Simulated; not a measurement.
# CdRb2Se2O6, r2SCAN: a self-consistent calculation at fixed positions

Program: an electronic-structure code (development build), plane waves with its own PAW datasets. The cell is a slab in vacuum. It was generated, and needn't be a real material.

## Input

Lengths are in Å, energies in eV and positions fractional. Keys for the starting density, mixing and convergence are left out.

```yaml
crystal:
  lattice:
    - [5.761142, 0.0, 0.0]
    - [-3.593388, 10.291006, 0.0]
    - [0.0, 0.0, 18.61731412]
  atoms:
    - { symbol: Cd, position: [0.166127, 0.810893, 0.49960588] }
    - { symbol: Rb, position: [0.374794, 0.220247, 0.50494918] }
    - { symbol: Rb, position: [0.97919, 0.403294, 0.49654245] }
    - { symbol: Se, position: [0.608538, 0.639056, 0.51775933] }
    - { symbol: Se, position: [0.750629, 0.984065, 0.47910843] }
    - { symbol: O, position: [0.50702, 0.478952, 0.54343575] }
    - { symbol: O, position: [0.828565, 0.658119, 0.46827555] }
    - { symbol: O, position: [0.357023, 0.657652, 0.46560958] }
    - { symbol: O, position: [0.800804, 0.131799, 0.45656425] }
    - { symbol: O, position: [0.988804, 0.961971, 0.53629288] }
    - { symbol: O, position: [0.525947, 0.964572, 0.53322611] }
kpoints:
  mp_grid: { grid: [4, 2, 1], shift: [0.5, 0.0, 0.0] }
magnetization:
  spin_polarized: false
scf:
  occupations: { method: fermi_dirac }
  lower_state_search: "off"
hamiltonian:
  pseudopotentials: { kind: paw }
  xc: r2scan
efield:
  axis: 3
  dipole_correction: true
  amplitude: -0.036
basis:
  ecutwfc: 500
```

## Result

- Free energy: -29187.4548 eV per cell, -2653.4050 eV per atom (its zero depends on the PAW datasets)
- Energy extrapolated to zero smearing: -29187.4548 eV per cell
- Valence electrons: 106
- k-points at the start of the run: 4
- Spin: not polarised

Electrons near each atom are the smooth valence density's integral over a sphere (radii in Å: Cd 1.40, Rb 1.40, Se 1.40, O 0.95). The spheres may overlap, only waves up to 11 Å⁻¹ are summed, and the values aren't ionic charges.

| Atom | Electrons |
|---|---|
| Cd 1 | 18.55 |
| Rb 2 | 7.46 |
| Rb 3 | 7.46 |
| Se 4 | 17.26 |
| Se 5 | 17.37 |
| O 6 | 5.73 |
| O 7 | 6.01 |
| O 8 | 5.64 |
| O 9 | 5.88 |
| O 10 | 5.64 |
| O 11 | 5.88 |

Long-wave Fourier components of the smooth valence density, as its integral over the cell times exp(-iG·r), in electrons:

| h k l | d, Å | Re | Im |
|---|---|---|---|
| 0 0 1 | 18.617 | -103 | -0.12 |
| 0 1 0 | 10.291 | 10.6 | 25.9 |
| 0 0 2 | 9.309 | 96.0 | 0.23 |
| 0 1 1 | 9.007 | -10.8 | -27.2 |
| 0 1 -1 | 9.007 | -9.99 | -23.9 |
| 0 1 2 | 6.904 | 10.5 | 27.6 |
| 0 1 -2 | 6.904 | 9.03 | 21.4 |
| 0 0 3 | 6.206 | -84.8 | -0.36 |
| 1 -1 0 | 5.637 | 6.41 | 5.99 |
| 1 0 0 | 5.439 | -4.82 | 11.2 |
| 1 -1 1 | 5.396 | -2.75 | -1.60 |
| 1 -1 -1 | 5.396 | -9.42 | -9.54 |
| 0 1 3 | 5.314 | -9.83 | -27.1 |
| 0 1 -3 | 5.314 | -7.83 | -18.6 |

This state isn't known to be the ground state.
